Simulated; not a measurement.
# Cd2Ir4O8, a composed functional: a self-consistent calculation at fixed positions

Program: an electronic-structure code (development build), plane waves with its own PAW datasets. The cell is a known structure type with other elements put in, then strained and with its atoms displaced. It was generated, and needn't be a real material.

## Input

Lengths are in Å, energies in eV and positions fractional. Keys for the starting density, mixing and convergence are left out.

```yaml
crystal:
  lattice:
    - [-0.138422, 4.48218, 4.598339]
    - [4.586973, -0.043677, 4.503594]
    - [4.472322, 4.272784, 0.070974]
  atoms:
    - { symbol: Cd, position: [0.000462, 0.017731, 0.018375] }
    - { symbol: Cd, position: [0.240753, 0.228546, 0.281283] }
    - { symbol: Ir, position: [0.602707, 0.629337, 0.663778] }
    - { symbol: Ir, position: [0.083915, 0.668635, 0.651467] }
    - { symbol: Ir, position: [0.631831, 0.632613, 0.106359] }
    - { symbol: Ir, position: [0.598178, 0.146076, 0.637854] }
    - { symbol: O, position: [0.379323, 0.407812, 0.38647] }
    - { symbol: O, position: [0.427702, 0.833049, 0.863351] }
    - { symbol: O, position: [0.437743, 0.367218, 0.818321] }
    - { symbol: O, position: [0.847084, 0.429956, 0.861015] }
    - { symbol: O, position: [0.791874, 0.369374, 0.417755] }
    - { symbol: O, position: [0.864143, 0.848434, 0.867488] }
    - { symbol: O, position: [0.399712, 0.813175, 0.393013] }
    - { symbol: O, position: [0.840231, 0.872184, 0.400534] }
kpoints:
  mp_grid: { grid: [4, 4, 4], shift: [0.0, 0.5, 0.0] }
magnetization:
  spin_polarized: false
scf:
  occupations: { method: gaussian, width: 0.2808 }
  lower_state_search: "off"
hamiltonian:
  pseudopotentials: { kind: paw }
  xc: { exchange: r2scan, correlation: pbesol }
basis:
  ecutwfc: 500
```

## Result

- Free energy: -68947.8377 eV per cell, -4924.8456 eV per atom (its zero depends on the PAW datasets)
- Energy extrapolated to zero smearing: -68947.8140 eV per cell
- Valence electrons: 156
- k-points at the start of the run: 32
- Spin: not polarised

Electrons near each atom are the smooth valence density's integral over a sphere (radii in Å: Cd 1.40, Ir 1.40, O 0.95). The spheres may overlap, only waves up to 11 Å⁻¹ are summed, and the values aren't ionic charges.

| Atom | Electrons |
|---|---|
| Cd 1 | 18.82 |
| Cd 2 | 18.61 |
| Ir 3 | 16.50 |
| Ir 4 | 16.09 |
| Ir 5 | 16.27 |
| Ir 6 | 16.43 |
| O 7 | 5.66 |
| O 8 | 5.87 |
| O 9 | 5.80 |
| O 10 | 5.80 |
| O 11 | 5.76 |
| O 12 | 5.84 |
| O 13 | 5.69 |
| O 14 | 5.71 |

Long-wave Fourier components of the smooth valence density, as its integral over the cell times exp(-iG·r), in electrons:

| h k l | d, Å | Re | Im |
|---|---|---|---|
| 1 0 0 | 5.370 | -9.15 | 9.67 |
| 0 1 0 | 5.219 | -3.12 | 7.41 |
| 1 1 1 | 5.155 | -7.19 | -9.63 |
| 0 0 1 | 5.043 | -4.25 | 10.6 |
| 0 1 1 | 4.593 | -6.41 | -1.19 |
| 1 1 0 | 4.513 | 3.52 | -4.53 |
| 1 0 1 | 4.392 | -2.28 | 0.29 |
| 1 -1 0 | 3.267 | 31.9 | -6.48 |
| 1 0 -1 | 3.225 | 30.6 | 9.50 |
| 1 2 1 | 3.213 | 27.8 | -0.82 |
| 2 1 1 | 3.207 | 29.1 | -4.34 |
| 0 1 -1 | 3.091 | 27.3 | 10.3 |
| 1 1 2 | 3.089 | 27.2 | -10.4 |
| 1 -1 -1 | 2.812 | 15.6 | 28.5 |

This state isn't known to be the ground state.
